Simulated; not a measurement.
# Si4Sr2, PBE: a self-consistent calculation at fixed positions

Program: an electronic-structure code (development build), plane waves with its own PAW datasets. The cell is strained, with displaced atoms. It was generated, and needn't be a real material.

## Input

Lengths are in Å, energies in eV and positions fractional. Keys for the starting density, mixing and convergence are left out.

```yaml
crystal:
  lattice:
    - [0.002001, 4.483352, -0.004039]
    - [4.47285, 0.002001, 0.004144]
    - [2.230968, 2.248971, -6.972928]
  atoms:
    - { symbol: Si, position: [0.412669, 0.412702, 0.171989] }
    - { symbol: Si, position: [0.155084, 0.656961, 0.665136] }
    - { symbol: Si, position: [0.341822, 0.833077, 0.33837] }
    - { symbol: Si, position: [0.586917, 0.589663, 0.839358] }
    - { symbol: Sr, position: [0.977313, 0.982832, 0.010396] }
    - { symbol: Sr, position: [0.74741, 0.237026, 0.505665] }
kpoints:
  mp_grid: { grid: [4, 4, 3], shift: [0.5, 0.0, 0.0] }
magnetization:
  spin_polarized: false
scf:
  occupations: { method: fermi_dirac }
  lower_state_search: "off"
hamiltonian:
  pseudopotentials: { kind: paw }
  xc: pbe
basis:
  ecutwfc: 420
```

## Result

- Free energy: -9633.8278 eV per cell, -1605.6380 eV per atom (its zero depends on the PAW datasets)
- Energy extrapolated to zero smearing: -9633.7982 eV per cell
- Valence electrons: 36
- k-points at the start of the run: 24
- Spin: not polarised

Electrons near each atom are the smooth valence density's integral over a sphere (radii in Å: Si 1.40, Sr 1.40). The spheres may overlap, only waves up to 11 Å⁻¹ are summed, and the values aren't ionic charges.

| Atom | Electrons |
|---|---|
| Si 1 | 3.36 |
| Si 2 | 3.36 |
| Si 3 | 3.39 |
| Si 4 | 3.34 |
| Sr 5 | 8.08 |
| Sr 6 | 8.09 |

Long-wave Fourier components of the smooth valence density, as its integral over the cell times exp(-iG·r), in electrons:

| h k l | d, Å | Re | Im |
|---|---|---|---|
| 0 0 1 | 6.973 | -0.12 | -0.32 |
| 1 0 1 | 4.271 | 2.56 | -1.94 |
| 1 0 0 | 4.266 | 2.67 | 3.82 |
| 0 1 0 | 4.261 | 3.20 | -2.07 |
| 0 1 1 | 4.257 | 2.45 | 3.09 |
| 0 0 2 | 3.486 | 7.77 | -0.95 |
| 1 0 2 | 3.230 | 5.14 | 4.72 |
| 0 1 -1 | 3.226 | 4.37 | 5.79 |
| 1 0 -1 | 3.224 | 5.14 | -4.01 |
| 0 1 2 | 3.220 | 4.88 | -4.84 |
| 1 1 1 | 3.168 | -0.07 | 0.41 |
| 1 -1 0 | 3.165 | 0.00 | 0.58 |
| 1 -1 1 | 2.885 | 10.7 | -0.63 |
| 1 1 0 | 2.884 | 10.2 | 1.53 |

This state isn't known to be the ground state.
